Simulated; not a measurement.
# LuAl8Fe4, PBE: a self-consistent calculation at fixed positions

Program: an electronic-structure code (development build), plane waves with its own PAW datasets. The cell is disordered. It was generated, and needn't be a real material.

## Input

Lengths are in Å, energies in eV and positions fractional. Keys for the starting density, mixing and convergence are left out.

```yaml
crystal:
  lattice:
    - [6.889518, -1.570779, -0.719735]
    - [1.133952, 5.18341, -0.480174]
    - [-0.249175, -1.152838, 5.331331]
  atoms:
    - { symbol: Lu, position: [0.061976, 0.425266, 0.80722] }
    - { symbol: Al, position: [0.991974, 0.898783, 0.718207] }
    - { symbol: Al, position: [0.700105, 0.550191, 0.945356] }
    - { symbol: Al, position: [0.026602, 0.82331, 0.262581] }
    - { symbol: Al, position: [0.392689, 0.722237, 0.011107] }
    - { symbol: Al, position: [0.765157, 0.641803, 0.396583] }
    - { symbol: Al, position: [0.291075, 0.033048, 0.546549] }
    - { symbol: Al, position: [0.866638, 0.205035, 0.245045] }
    - { symbol: Al, position: [0.365565, 0.164786, 0.001054] }
    - { symbol: Fe, position: [0.171379, 0.429351, 0.322282] }
    - { symbol: Fe, position: [0.589706, 0.027512, 0.365616] }
    - { symbol: Fe, position: [0.67318, 0.065027, 0.832062] }
    - { symbol: Fe, position: [0.484015, 0.547361, 0.57302] }
kpoints:
  mp_grid: { grid: [3, 4, 4], shift: [0.5, 0.0, 0.0] }
magnetization:
  spin_polarized: false
scf:
  occupations: { method: fermi_dirac }
  lower_state_search: "off"
hamiltonian:
  pseudopotentials: { kind: paw }
  xc: pbe
basis:
  ecutwfc: 420
```

## Result

- Free energy: -36947.9391 eV per cell, -2842.1492 eV per atom (its zero depends on the PAW datasets)
- Energy extrapolated to zero smearing: -36947.6789 eV per cell
- Valence electrons: 113
- k-points at the start of the run: 26
- Spin: not polarised

Electrons near each atom are the smooth valence density's integral over a sphere (radii in Å: Lu 1.40, Al 1.40, Fe 1.40). The spheres may overlap, only waves up to 11 Å⁻¹ are summed, and the values aren't ionic charges.

| Atom | Electrons |
|---|---|
| Lu 1 | 23.23 |
| Al 2 | 2.46 |
| Al 3 | 2.43 |
| Al 4 | 2.64 |
| Al 5 | 2.42 |
| Al 6 | 2.68 |
| Al 7 | 2.42 |
| Al 8 | 2.53 |
| Al 9 | 2.44 |
| Fe 10 | 15.80 |
| Fe 11 | 15.79 |
| Fe 12 | 15.73 |
| Fe 13 | 15.61 |

Long-wave Fourier components of the smooth valence density, as its integral over the cell times exp(-iG·r), in electrons:

| h k l | d, Å | Re | Im |
|---|---|---|---|
| 1 0 0 | 7.066 | -4.42 | -1.63 |
| 0 0 1 | 5.177 | -12.0 | 13.6 |
| 0 1 0 | 5.075 | -16.3 | -17.0 |
| 1 0 -1 | 4.393 | 24.2 | -3.51 |
| 0 1 -1 | 4.345 | 1.69 | 4.66 |
| 1 -1 0 | 4.183 | -22.1 | 43.0 |
| 1 1 0 | 4.064 | -27.5 | 23.3 |
| 1 0 1 | 3.988 | 11.2 | 12.0 |
| 1 1 -1 | 3.803 | -11.7 | -4.19 |
| 1 -1 1 | 3.608 | -18.9 | -8.02 |
| 2 0 0 | 3.533 | 16.3 | -40.2 |
| 0 1 1 | 3.173 | 9.99 | -14.1 |
| 2 0 -1 | 3.066 | -11.9 | -12.4 |
| 1 -1 -1 | 2.986 | -4.28 | 1.39 |

This state isn't known to be the ground state.
